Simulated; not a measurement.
# Ag3CoC4, PBE: a self-consistent calculation at fixed positions

Program: an electronic-structure code (development build), plane waves with its own PAW datasets. The cell is a known structure type with other elements put in, then strained and with its atoms displaced. It was generated, and needn't be a real material.

## Input

Lengths are in Å, energies in eV and positions fractional. Keys for the starting density, mixing and convergence are left out.

```yaml
crystal:
  lattice:
    - [-0.064449, 4.451874, 0.034078]
    - [3.293096, -0.047534, -0.008927]
    - [1.631019, 2.155162, -6.163611]
  atoms:
    - { symbol: Ag, position: [0.487839, 0.98956, 0.007438] }
    - { symbol: Ag, position: [0.198119, 0.182179, 0.620099] }
    - { symbol: Ag, position: [0.80151, 0.816313, 0.380424] }
    - { symbol: Co, position: [0.999141, 0.501712, 0.999984] }
    - { symbol: C, position: [0.527492, 0.383085, 0.261217] }
    - { symbol: C, position: [0.208295, 0.366633, 0.256883] }
    - { symbol: C, position: [0.481246, 0.627611, 0.735471] }
    - { symbol: C, position: [0.78707, 0.621949, 0.744694] }
kpoints:
  mp_grid: { grid: [4, 6, 3], shift: [0.0, 0.0, 0.0] }
magnetization:
  spin_polarized: false
scf:
  occupations: { method: fermi_dirac }
  lower_state_search: "off"
hamiltonian:
  pseudopotentials: { kind: paw }
  xc: pbe
basis:
  ecutwfc: 420
```

## Result

- Free energy: -28891.6582 eV per cell, -3611.4573 eV per atom (its zero depends on the PAW datasets)
- Energy extrapolated to zero smearing: -28891.5884 eV per cell
- Valence electrons: 90
- k-points at the start of the run: 38
- Spin: not polarised

Electrons near each atom are the smooth valence density's integral over a sphere (radii in Å: Ag 1.40, Co 1.39, C 1.06). The spheres may overlap, only waves up to 11 Å⁻¹ are summed, and the values aren't ionic charges.

| Atom | Electrons |
|---|---|
| Ag 1 | 18.29 |
| Ag 2 | 18.20 |
| Ag 3 | 18.23 |
| Co 4 | 16.68 |
| C 5 | 3.98 |
| C 6 | 3.97 |
| C 7 | 4.05 |
| C 8 | 4.04 |

Long-wave Fourier components of the smooth valence density, as its integral over the cell times exp(-iG·r), in electrons:

| h k l | d, Å | Re | Im |
|---|---|---|---|
| 0 0 1 | 6.176 | 7.02 | -0.75 |
| 1 0 0 | 4.207 | 4.52 | -0.88 |
| 1 0 1 | 4.167 | 7.33 | -0.46 |
| 0 1 1 | 3.185 | 2.26 | 0.38 |
| 0 1 0 | 3.177 | 3.99 | 1.05 |
| 0 0 2 | 3.088 | 17.8 | -1.26 |
| 1 0 -1 | 3.045 | -18.2 | -1.45 |
| 1 0 2 | 2.999 | -19.8 | 0.29 |
| 1 -1 0 | 2.684 | 4.13 | -0.43 |
| 1 1 1 | 2.611 | 3.69 | -0.92 |
| 0 1 2 | 2.578 | -14.1 | -0.20 |
| 0 1 -1 | 2.565 | -15.3 | 1.25 |
| 1 -1 -1 | 2.474 | -39.3 | -0.75 |
| 1 -1 1 | 2.450 | -35.8 | 0.16 |

This state isn't known to be the ground state.
